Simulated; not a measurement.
# Be2Eu2In2S8, r2SCAN: a self-consistent calculation at fixed positions

Program: an electronic-structure code (development build), plane waves with its own PAW datasets. The cell is a known structure type with other elements put in, at an estimated volume. It was generated, and needn't be a real material.

## Input

Lengths are in Å, energies in eV and positions fractional. Keys for the starting density, mixing and convergence are left out.

```yaml
crystal:
  lattice:
    - [-9.72749, 0.0, 0.0]
    - [0.0, -4.84599, 3.290185]
    - [0.0, 4.84599, 3.290185]
  atoms:
    - { symbol: Be, position: [0.75, 0.7772, 0.4094] }
    - { symbol: Be, position: [0.25, 0.4094, 0.7772] }
    - { symbol: Eu, position: [0.5, 0.03778, 0.03778] }
    - { symbol: Eu, position: [0.0, 0.03778, 0.03778] }
    - { symbol: In, position: [0.25, 0.78297, 0.34903] }
    - { symbol: In, position: [0.75, 0.34903, 0.78297] }
    - { symbol: S, position: [0.4285, 0.5986, 0.1728] }
    - { symbol: S, position: [0.5715, 0.1728, 0.5986] }
    - { symbol: S, position: [0.0715, 0.5986, 0.1728] }
    - { symbol: S, position: [0.9285, 0.1728, 0.5986] }
    - { symbol: S, position: [0.25, 0.8603, 0.7297] }
    - { symbol: S, position: [0.75, 0.7297, 0.8603] }
    - { symbol: S, position: [0.75, 0.3113, 0.1275] }
    - { symbol: S, position: [0.25, 0.1275, 0.3113] }
kpoints:
  mp_grid: { grid: [2, 4, 4], shift: [0.5, 0.5, 0.5] }
magnetization:
  spin_polarized: false
scf:
  occupations: { method: fermi_dirac, width: 0.0114 }
  lower_state_search: standard
hamiltonian:
  pseudopotentials: { kind: paw }
  xc: r2scan
basis:
  ecutwfc: 500
```

## Result

- Free energy: -36206.7141 eV per cell, -2586.1939 eV per atom (its zero depends on the PAW datasets)
- Energy extrapolated to zero smearing: -36206.7141 eV per cell
- Valence electrons: 112
- k-points at the start of the run: 6
- Spin: not polarised

Electrons near each atom are the smooth valence density's integral over a sphere (radii in Å: Be 1.31, Eu 1.40, In 1.40, S 1.32). The spheres may overlap, only waves up to 11 Å⁻¹ are summed, and the values aren't ionic charges.

| Atom | Electrons |
|---|---|
| Be 1 | 0.94 |
| Be 2 | 0.94 |
| Eu 3 | 14.52 |
| Eu 4 | 14.52 |
| In 5 | 12.80 |
| In 6 | 12.80 |
| S 7 | 5.55 |
| S 8 | 5.55 |
| S 9 | 5.55 |
| S 10 | 5.55 |
| S 11 | 5.58 |
| S 12 | 5.58 |
| S 13 | 5.61 |
| S 14 | 5.61 |

Long-wave Fourier components of the smooth valence density, as its integral over the cell times exp(-iG·r), in electrons:

| h k l | d, Å | Re | Im |
|---|---|---|---|
| 0 0 1 | 5.444 | 22.3 | -6.53 |
| 0 1 0 | 5.444 | 22.3 | -6.53 |
| 2 0 0 | 4.864 | -3.01 | 0.00 |
| 0 1 -1 | 4.846 | -0.25 | 0.00 |
| 1 0 1 | 4.751 | -22.2 | 10.1 |
| 1 0 -1 | 4.751 | 22.2 | 10.1 |
| 1 1 0 | 4.751 | 22.2 | -10.1 |
| 1 -1 0 | 4.751 | -22.2 | -10.1 |
| 1 1 -1 | 4.338 | -8.24 | 0.00 |
| 1 -1 1 | 4.338 | 8.24 | 0.00 |
| 2 0 1 | 3.627 | 20.6 | -8.62 |
| 2 0 -1 | 3.627 | 20.6 | 8.62 |
| 2 1 0 | 3.627 | 20.6 | -8.62 |
| 2 -1 0 | 3.627 | 20.6 | 8.62 |

This state isn't known to be the ground state.
